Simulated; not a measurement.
# N2CeSr, PBE: a self-consistent calculation at fixed positions

Program: an electronic-structure code (development build), plane waves with its own PAW datasets. The cell is strained, with displaced atoms. It was generated, and needn't be a real material.

## Input

Lengths are in Å, energies in eV and positions fractional. Keys for the starting density, mixing and convergence are left out.

```yaml
crystal:
  lattice:
    - [1.770022, 3.181203, -0.002906]
    - [-1.800091, 3.198564, -0.039089]
    - [-1.730265, 1.031898, 5.920942]
  atoms:
    - { symbol: "N", position: [0.265374, 0.519611, 0.707608] }
    - { symbol: "N", position: [0.817619, 0.399986, 0.305346] }
    - { symbol: Ce, position: [0.507092, 0.084416, 0.477755] }
    - { symbol: Sr, position: [0.900443, 0.081307, 0.054453] }
kpoints:
  mp_grid: { grid: [6, 6, 3], shift: [0.0, 0.0, 0.0] }
magnetization:
  spin_polarized: false
scf:
  occupations: { method: fermi_dirac, width: 0.0676 }
  lower_state_search: "off"
hamiltonian:
  pseudopotentials: { kind: paw }
  xc: pbe
basis:
  ecutwfc: 420
```

## Result

- Free energy: -10890.5695 eV per cell, -2722.6424 eV per atom (its zero depends on the PAW datasets)
- Energy extrapolated to zero smearing: -10890.5694 eV per cell
- Valence electrons: 32
- k-points at the start of the run: 56
- Spin: not polarised

Electrons near each atom are the smooth valence density's integral over a sphere (radii in Å: N 1.02, Ce 1.40, Sr 1.40). The spheres may overlap, only waves up to 11 Å⁻¹ are summed, and the values aren't ionic charges.

| Atom | Electrons |
|---|---|
| N 1 | 4.68 |
| N 2 | 5.02 |
| Ce 3 | 9.70 |
| Sr 4 | 8.34 |

Long-wave Fourier components of the smooth valence density, as its integral over the cell times exp(-iG·r), in electrons:

| h k l | d, Å | Re | Im |
|---|---|---|---|
| 0 0 1 | 5.945 | -4.51 | -3.71 |
| 1 1 0 | 3.147 | 2.35 | 3.23 |
| 0 1 1 | 3.068 | -1.73 | -1.80 |
| 1 0 0 | 3.062 | 0.35 | 2.80 |
| 1 1 1 | 2.991 | 1.69 | -2.63 |
| 0 1 0 | 2.974 | 1.62 | -6.26 |
| 0 0 2 | 2.972 | 2.16 | -1.12 |
| 1 0 -1 | 2.920 | 0.24 | 4.43 |
| 1 1 -1 | 2.610 | 11.5 | -0.34 |
| 1 0 1 | 2.560 | 12.1 | -0.25 |
| 0 1 2 | 2.532 | 10.2 | -3.14 |
| 0 1 -1 | 2.380 | 4.47 | 2.13 |
| 1 1 2 | 2.362 | 2.25 | -1.05 |
| 1 0 -2 | 2.328 | 0.63 | 3.46 |

This state isn't known to be the ground state.
